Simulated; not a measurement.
# CsI, HSE06 with spin-orbit coupling: a self-consistent calculation at fixed positions

Program: an electronic-structure code (development build), plane waves with its own PAW datasets. The cell is a known structure type with other elements put in, at an estimated volume. It was generated, and needn't be a real material.

## Input

Lengths are in Å, energies in eV and positions fractional. Keys for the starting density, mixing and convergence are left out.

```yaml
crystal:
  lattice:
    - [4.510156, 0.0, 0.0]
    - [0.0, 4.510156, 0.0]
    - [0.0, 0.0, 4.510156]
  atoms:
    - { symbol: Cs, position: [0.0, 0.0, 0.0] }
    - { symbol: I, position: [0.5, 0.5, 0.5] }
kpoints:
  mp_grid: { grid: [2, 2, 2], shift: [0, 0, 0] }
magnetization:
  noncollinear: true
  spin_orbit: true
scf:
  occupations: { method: fermi_dirac, width: 0.0488 }
hamiltonian:
  pseudopotentials: { kind: paw_fr }
  xc: hse06
basis:
  ecutwfc: 420
```

## Result

The hybrid ran on the mesh above. Its free energy and density were then corrected to a 4×4×4 mesh, by adding the change that a PBE run showed between the two meshes.

- Free energy: -13192.6979 eV per cell, -6596.3489 eV per atom (its zero depends on the PAW datasets)
- Valence electrons: 26
- k-points at the start of the run: 4
- Spin: spinor wavefunctions, with every site's spin moment under 0.01 μB

Electrons near each atom are the smooth valence density's integral over a sphere (radii in Å: Cs 1.40, I 1.40). The spheres may overlap, only waves up to 11 Å⁻¹ are summed, and the values aren't ionic charges.

| Atom | Electrons |
|---|---|
| Cs 1 | 6.69 |
| I 2 | 15.14 |

Long-wave Fourier components of the smooth valence density, as its integral over the cell times exp(-iG·r), in electrons:

| h k l | d, Å | Re | Im |
|---|---|---|---|
| 0 0 1 | 4.510 | -8.08 | 0.00 |
| 0 1 0 | 4.510 | -8.08 | 0.00 |
| 1 0 0 | 4.510 | -8.08 | 0.00 |
| 0 1 1 | 3.189 | 14.0 | 0.00 |
| 0 1 -1 | 3.189 | 14.0 | 0.00 |
| 1 0 1 | 3.189 | 14.0 | 0.00 |
| 1 0 -1 | 3.189 | 14.0 | 0.00 |
| 1 1 0 | 3.189 | 14.0 | 0.00 |
| 1 -1 0 | 3.189 | 14.0 | 0.00 |
| 1 1 1 | 2.604 | -6.63 | 0.00 |
| 1 1 -1 | 2.604 | -6.63 | 0.00 |
| 1 -1 1 | 2.604 | -6.63 | 0.00 |
| 1 -1 -1 | 2.604 | -6.63 | 0.00 |
| 0 0 2 | 2.255 | 8.72 | 0.00 |

This state isn't known to be the ground state.
